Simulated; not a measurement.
# BaF8B2, a composed functional: a self-consistent calculation at fixed positions

Program: an electronic-structure code (development build), plane waves with its own PAW datasets. The cell is a known structure type with other elements put in, at an estimated volume, with no exact symmetry. It was generated, and needn't be a real material.

## Input

Lengths are in Å, energies in eV and positions fractional. Keys for the starting density, mixing and convergence are left out.

```yaml
crystal:
  lattice:
    - [0.05443319, 5.02892275, -0.05494906]
    - [6.04654433, -2.44653323, 0.10990109]
    - [1.66289828, 0.06769898, -4.40582449]
  atoms:
    - { symbol: Ba, position: [0.004218, 0.999887, 0.002662] }
    - { symbol: F, position: [0.599932, 0.199343, 0.075279] }
    - { symbol: F, position: [0.400579, 0.798097, 0.929896] }
    - { symbol: F, position: [0.767551, 0.541104, 0.148755] }
    - { symbol: F, position: [0.230562, 0.460816, 0.846035] }
    - { symbol: F, position: [0.389782, 0.23282, 0.470977] }
    - { symbol: F, position: [0.15523, 0.768105, 0.533393] }
    - { symbol: F, position: [0.614141, 0.773018, 0.532844] }
    - { symbol: F, position: [0.8466, 0.233118, 0.463052] }
    - { symbol: B, position: [0.652153, 0.304639, 0.292774] }
    - { symbol: B, position: [0.348674, 0.690595, 0.703428] }
kpoints:
  mp_grid: { grid: [4, 3, 4], shift: [0.0, 0.0, 0.0] }
magnetization:
  spin_polarized: false
scf:
  occupations: { method: fermi_dirac }
  lower_state_search: "off"
hamiltonian:
  pseudopotentials: { kind: paw }
  xc: { exchange: rpbe, correlation: pbe }
basis:
  ecutwfc: 420
```

## Result

- Free energy: -12769.4547 eV per cell, -1160.8595 eV per atom (its zero depends on the PAW datasets)
- Energy extrapolated to zero smearing: -12769.4547 eV per cell
- Valence electrons: 72
- k-points at the start of the run: 26
- Spin: not polarised

Electrons near each atom are the smooth valence density's integral over a sphere (radii in Å: Ba 1.40, F 0.96, B 1.15). The spheres may overlap, only waves up to 11 Å⁻¹ are summed, and the values aren't ionic charges.

| Atom | Electrons |
|---|---|
| Ba 1 | 7.32 |
| F 2 | 6.88 |
| F 3 | 6.86 |
| F 4 | 6.89 |
| F 5 | 6.91 |
| F 6 | 6.88 |
| F 7 | 6.85 |
| F 8 | 6.89 |
| F 9 | 6.86 |
| B 10 | 6.47 |
| B 11 | 6.48 |

Long-wave Fourier components of the smooth valence density, as its integral over the cell times exp(-iG·r), in electrons:

| h k l | d, Å | Re | Im |
|---|---|---|---|
| 0 1 0 | 5.711 | -0.23 | 0.07 |
| 1 0 0 | 4.623 | -7.53 | -0.05 |
| 1 -1 0 | 4.579 | -7.37 | 0.04 |
| 0 0 1 | 4.427 | -1.31 | -0.17 |
| 0 1 1 | 4.273 | -11.5 | -0.07 |
| 1 0 1 | 3.485 | 14.6 | -0.05 |
| 1 -1 -1 | 3.385 | 14.1 | -0.36 |
| 1 1 0 | 3.054 | 6.71 | 0.10 |
| 0 1 -1 | 3.035 | 6.90 | 0.43 |
| 1 -2 0 | 3.016 | 6.74 | -0.06 |
| 1 -1 1 | 3.013 | -14.7 | 0.05 |
| 1 0 -1 | 2.971 | -15.2 | 0.05 |
| 1 1 1 | 2.938 | -0.77 | -0.81 |
| 0 2 1 | 2.889 | 14.9 | -0.41 |

This state isn't known to be the ground state.
